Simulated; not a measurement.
# Ag4La2, r2SCAN: a self-consistent calculation at fixed positions

Program: an electronic-structure code (development build), plane waves with its own PAW datasets. The cell is a known structure type with other elements put in, then strained and with its atoms displaced. It was generated, and needn't be a real material.

## Input

Lengths are in Å, energies in eV and positions fractional. Keys for the starting density, mixing and convergence are left out.

```yaml
crystal:
  lattice:
    - [-0.0465, 3.894866, 3.940498]
    - [4.04346, -0.121571, 4.015568]
    - [4.046468, 3.972945, -0.12458]
  atoms:
    - { symbol: Ag, position: [0.643443, 0.630808, 0.61678] }
    - { symbol: Ag, position: [0.119269, 0.62937, 0.626019] }
    - { symbol: Ag, position: [0.598308, 0.630474, 0.134258] }
    - { symbol: Ag, position: [0.616623, 0.184472, 0.627861] }
    - { symbol: La, position: [0.983936, 0.019248, 0.002942] }
    - { symbol: La, position: [0.243541, 0.236443, 0.26185] }
kpoints:
  mp_grid: { grid: [4, 4, 4], shift: [0.0, 0.5, 0.0] }
magnetization:
  spin_polarized: false
scf:
  occupations: { method: fermi_dirac, width: 0.0126 }
  lower_state_search: "off"
hamiltonian:
  pseudopotentials: { kind: paw }
  xc: r2scan
basis:
  ecutwfc: 500
```

## Result

- Free energy: -42945.6500 eV per cell, -7157.6083 eV per atom (its zero depends on the PAW datasets)
- Energy extrapolated to zero smearing: -42945.6471 eV per cell
- Valence electrons: 98
- k-points at the start of the run: 32
- Spin: not polarised

Electrons near each atom are the smooth valence density's integral over a sphere (radii in Å: Ag 1.40, La 1.40). The spheres may overlap, only waves up to 11 Å⁻¹ are summed, and the values aren't ionic charges.

| Atom | Electrons |
|---|---|
| Ag 1 | 18.24 |
| Ag 2 | 18.21 |
| Ag 3 | 18.19 |
| Ag 4 | 18.24 |
| La 5 | 8.26 |
| La 6 | 8.26 |

Long-wave Fourier components of the smooth valence density, as its integral over the cell times exp(-iG·r), in electrons:

| h k l | d, Å | Re | Im |
|---|---|---|---|
| 0 0 1 | 4.737 | -17.1 | 14.6 |
| 0 1 0 | 4.733 | -18.9 | 12.5 |
| 1 0 0 | 4.614 | -15.9 | 15.3 |
| 1 1 1 | 4.544 | -17.0 | -13.5 |
| 0 1 1 | 4.068 | 6.82 | -2.16 |
| 1 1 0 | 4.036 | 4.37 | -1.35 |
| 1 0 1 | 3.991 | -2.58 | 0.63 |
| 0 1 -1 | 2.911 | 8.08 | 2.85 |
| 1 0 -1 | 2.883 | 7.34 | -3.61 |
| 1 -1 0 | 2.865 | 7.96 | -3.67 |
| 1 2 1 | 2.847 | 10.1 | 9.70 |
| 1 1 2 | 2.833 | 6.29 | -4.20 |
| 2 1 1 | 2.770 | 6.19 | 2.12 |
| 1 1 -1 | 2.473 | 18.9 | -16.6 |

This state isn't known to be the ground state.
